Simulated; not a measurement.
# YKS2, PBE: a self-consistent calculation at fixed positions

Program: an electronic-structure code (development build), plane waves with its own PAW datasets. The cell is strained, with displaced atoms. It was generated, and needn't be a real material.

## Input

Lengths are in Å, energies in eV and positions fractional. Keys for the starting density, mixing and convergence are left out.

```yaml
crystal:
  lattice:
    - [4.072699, 0.071431, -0.035848]
    - [-1.974488, 3.442484, 0.047552]
    - [-0.106264, -2.256741, 7.271271]
  atoms:
    - { symbol: "Y", position: [0.49113, 0.964248, 0.495083] }
    - { symbol: K, position: [0.032624, 0.005548, 0.021122] }
    - { symbol: S, position: [0.210048, 0.504012, 0.69646] }
    - { symbol: S, position: [0.740993, 0.515095, 0.297455] }
kpoints:
  mp_grid: { grid: [5, 5, 3], shift: [0.5, 0.0, 0.5] }
magnetization:
  spin_polarized: false
scf:
  occupations: { method: methfessel_paxton, width: 0.161 }
  lower_state_search: "off"
hamiltonian:
  pseudopotentials: { kind: paw }
  xc: pbe
basis:
  ecutwfc: 420
```

## Result

- Free energy: -7197.9514 eV per cell, -1799.4879 eV per atom (its zero depends on the PAW datasets)
- Energy extrapolated to zero smearing: -7197.9514 eV per cell
- Valence electrons: 32
- k-points at the start of the run: 38
- Spin: not polarised

Electrons near each atom are the smooth valence density's integral over a sphere (radii in Å: Y 1.40, K 1.40, S 1.32). The spheres may overlap, only waves up to 11 Å⁻¹ are summed, and the values aren't ionic charges.

| Atom | Electrons |
|---|---|
| Y 1 | 8.88 |
| K 2 | 7.87 |
| S 3 | 5.40 |
| S 4 | 5.43 |

Long-wave Fourier components of the smooth valence density, as the integral over the cell of the density times exp(-iG·r), in electrons:

| h k l | d, Å | Re | Im |
|---|---|---|---|
| 0 0 1 | 7.289 | -4.87 | -1.38 |
| 0 0 2 | 3.645 | 6.23 | -1.37 |
| 1 0 0 | 3.518 | 0.17 | -1.40 |
| 1 -1 0 | 3.430 | -0.72 | -0.03 |
| 0 1 -1 | 3.424 | 1.65 | -0.77 |
| 1 0 -1 | 3.399 | 5.17 | -1.12 |
| 0 1 0 | 3.330 | 4.83 | 1.51 |
| 1 -1 1 | 3.276 | 5.29 | -3.79 |
| 1 0 1 | 2.979 | 14.8 | -0.35 |
| 1 -1 -1 | 2.956 | 15.1 | -0.21 |
| 0 1 -2 | 2.910 | 13.9 | 1.50 |
| 1 0 -2 | 2.774 | 2.29 | 0.58 |
| 0 1 1 | 2.745 | 1.58 | -2.05 |
| 1 -1 2 | 2.682 | 2.21 | -0.68 |

This state isn't known to be the ground state.
